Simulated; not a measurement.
# Ga6Pd4Ce2, a composed functional: a self-consistent calculation at fixed positions

Program: an electronic-structure code (development build), plane waves with its own PAW datasets. The cell is a crystal's, with a point defect. It was generated, and needn't be a real material.

## Input

Lengths are in Å, energies in eV and positions fractional. Keys for the starting density, mixing and convergence are left out.

```yaml
crystal:
  lattice:
    - [5.246457, -0.087898, 0.038265]
    - [-2.699351, 4.600557, -0.053897]
    - [0.060325, -0.063285, 8.227403]
  atoms:
    - { symbol: Ga, position: [0.317277, 0.624027, 0.006264] }
    - { symbol: Pd, position: [0.268581, 0.644807, 0.487141] }
    - { symbol: Pd, position: [0.65516, 0.307506, 0.988379] }
    - { symbol: Pd, position: [0.673661, 0.398343, 0.50236] }
    - { symbol: Ce, position: [0.080118, 0.015763, 0.024066] }
    - { symbol: Ce, position: [0.072694, 0.04626, 0.520223] }
    - { symbol: Pd, position: [0.487895, 0.965195, 0.299989] }
    - { symbol: Ga, position: [0.50994, 0.017914, 0.73919] }
    - { symbol: Ga, position: [0.456842, 0.436315, 0.261405] }
    - { symbol: Ga, position: [0.430134, 0.466578, 0.70935] }
    - { symbol: Ga, position: [0.024443, 0.550727, 0.283649] }
    - { symbol: Ga, position: [0.023876, 0.488398, 0.73006] }
kpoints:
  mp_grid: { grid: [4, 4, 3], shift: [0.0, 0.0, 0.5] }
magnetization:
  spin_polarized: false
scf:
  occupations: { method: fermi_dirac }
  lower_state_search: "off"
hamiltonian:
  pseudopotentials: { kind: paw }
  xc:
    exchange: { pbe: { weight: 1.0, kappa: 0.62, mu: 0.232 } }
    correlation: pbe
basis:
  ecutwfc: 420
```

## Result

- Free energy: -63784.5682 eV per cell, -5315.3807 eV per atom (its zero depends on the PAW datasets)
- Energy extrapolated to zero smearing: -63784.3826 eV per cell
- Valence electrons: 174
- k-points at the start of the run: 26
- Spin: not polarised

Electrons near each atom are the smooth valence density's integral over a sphere (radii in Å: Ga 1.40, Pd 1.40, Ce 1.40). The spheres may overlap, only waves up to 11 Å⁻¹ are summed, and the values aren't ionic charges.

| Atom | Electrons |
|---|---|
| Ga 1 | 12.24 |
| Pd 2 | 18.55 |
| Pd 3 | 17.48 |
| Pd 4 | 17.99 |
| Ce 5 | 9.48 |
| Ce 6 | 9.62 |
| Pd 7 | 17.92 |
| Ga 8 | 12.40 |
| Ga 9 | 12.52 |
| Ga 10 | 12.85 |
| Ga 11 | 13.22 |
| Ga 12 | 12.73 |

Long-wave Fourier components of the smooth valence density, as its integral over the cell times exp(-iG·r), in electrons:

| h k l | d, Å | Re | Im |
|---|---|---|---|
| 0 0 1 | 8.226 | -18.8 | -4.65 |
| 1 -1 0 | 4.611 | -36.0 | -7.26 |
| 0 1 0 | 4.554 | -35.5 | -8.30 |
| 1 0 0 | 4.481 | -32.0 | -17.6 |
| 0 0 2 | 4.113 | 4.80 | 4.16 |
| 1 -1 1 | 4.057 | 1.84 | 2.37 |
| 0 1 -1 | 4.010 | 0.89 | -4.41 |
| 1 -1 -1 | 3.988 | 8.26 | -2.65 |
| 0 1 1 | 3.959 | 17.7 | -11.0 |
| 1 0 1 | 3.943 | -2.41 | 8.72 |
| 1 0 -1 | 3.927 | 3.20 | 1.88 |
| 1 -1 2 | 3.101 | 8.28 | -24.3 |
| 0 1 -2 | 3.075 | -0.31 | -5.92 |
| 1 -1 -2 | 3.039 | 6.12 | 5.57 |

This state isn't known to be the ground state.
